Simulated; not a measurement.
# O4CaSbLi2, a composed functional: a self-consistent calculation at fixed positions

Program: an electronic-structure code (development build), plane waves with its own PAW datasets. The cell is a known structure type with other elements put in, then strained and with its atoms displaced. It was generated, and needn't be a real material.

## Input

Lengths are in Å, energies in eV and positions fractional. Keys for the starting density, mixing and convergence are left out.

```yaml
crystal:
  lattice:
    - [-2.664027, 2.677239, 3.427311]
    - [2.678304, -2.66831, 3.43148]
    - [2.663702, 2.667985, -3.42035]
  atoms:
    - { symbol: O, position: [0.353397, 0.346326, 0.397539] }
    - { symbol: O, position: [0.656337, 0.05312, 0.999583] }
    - { symbol: O, position: [0.953877, 0.948971, 0.60361] }
    - { symbol: O, position: [0.05292, 0.661813, 0.000923] }
    - { symbol: Ca, position: [0.496973, 0.497593, 0.997124] }
    - { symbol: Sb, position: [0.999074, 0.998772, 0.008578] }
    - { symbol: Li, position: [0.74443, 0.25568, 0.499445] }
    - { symbol: Li, position: [0.244257, 0.748653, 0.499513] }
kpoints:
  mp_grid: { grid: [4, 4, 5], shift: [0.5, 0.0, 0.5] }
magnetization:
  spin_polarized: false
scf:
  occupations: { method: fermi_dirac }
  lower_state_search: "off"
hamiltonian:
  pseudopotentials: { kind: paw }
  xc: { exchange: rpbe, correlation: pbe }
basis:
  ecutwfc: 420
```

## Result

- Free energy: -11004.7284 eV per cell, -1375.5911 eV per atom (its zero depends on the PAW datasets)
- Energy extrapolated to zero smearing: -11004.6971 eV per cell
- Valence electrons: 55
- k-points at the start of the run: 40
- Spin: not polarised

Electrons near each atom are the smooth valence density's integral over a sphere (radii in Å: O 0.95, Ca 1.40, Sb 1.40, Li 1.40). The spheres may overlap, only waves up to 11 Å⁻¹ are summed, and the values aren't ionic charges.

| Atom | Electrons |
|---|---|
| O 1 | 5.81 |
| O 2 | 5.84 |
| O 3 | 5.77 |
| O 4 | 5.86 |
| Ca 5 | 8.41 |
| Sb 6 | 14.99 |
| Li 7 | 3.30 |
| Li 8 | 3.28 |

Long-wave Fourier components of the smooth valence density, as its integral over the cell times exp(-iG·r), in electrons:

| h k l | d, Å | Re | Im |
|---|---|---|---|
| 0 1 0 | 4.223 | 8.03 | 0.05 |
| 1 0 0 | 4.221 | 7.83 | -0.10 |
| 0 1 -1 | 4.211 | 8.17 | 0.72 |
| 1 0 -1 | 4.206 | 7.90 | 0.52 |
| 1 -1 0 | 3.779 | 14.9 | -0.73 |
| 0 0 1 | 3.778 | 14.7 | -0.43 |
| 1 1 -1 | 3.429 | 6.36 | 0.88 |
| 1 -1 1 | 2.673 | 3.18 | 0.03 |
| 1 -1 -1 | 2.671 | 3.29 | 0.61 |
| 1 1 0 | 2.545 | 16.1 | 14.3 |
| 0 2 -1 | 2.541 | 15.1 | -13.4 |
| 2 0 -1 | 2.538 | 14.7 | -12.9 |
| 1 1 -2 | 2.533 | 15.9 | 14.8 |
| 1 0 1 | 2.260 | 0.63 | 6.13 |

This state isn't known to be the ground state.
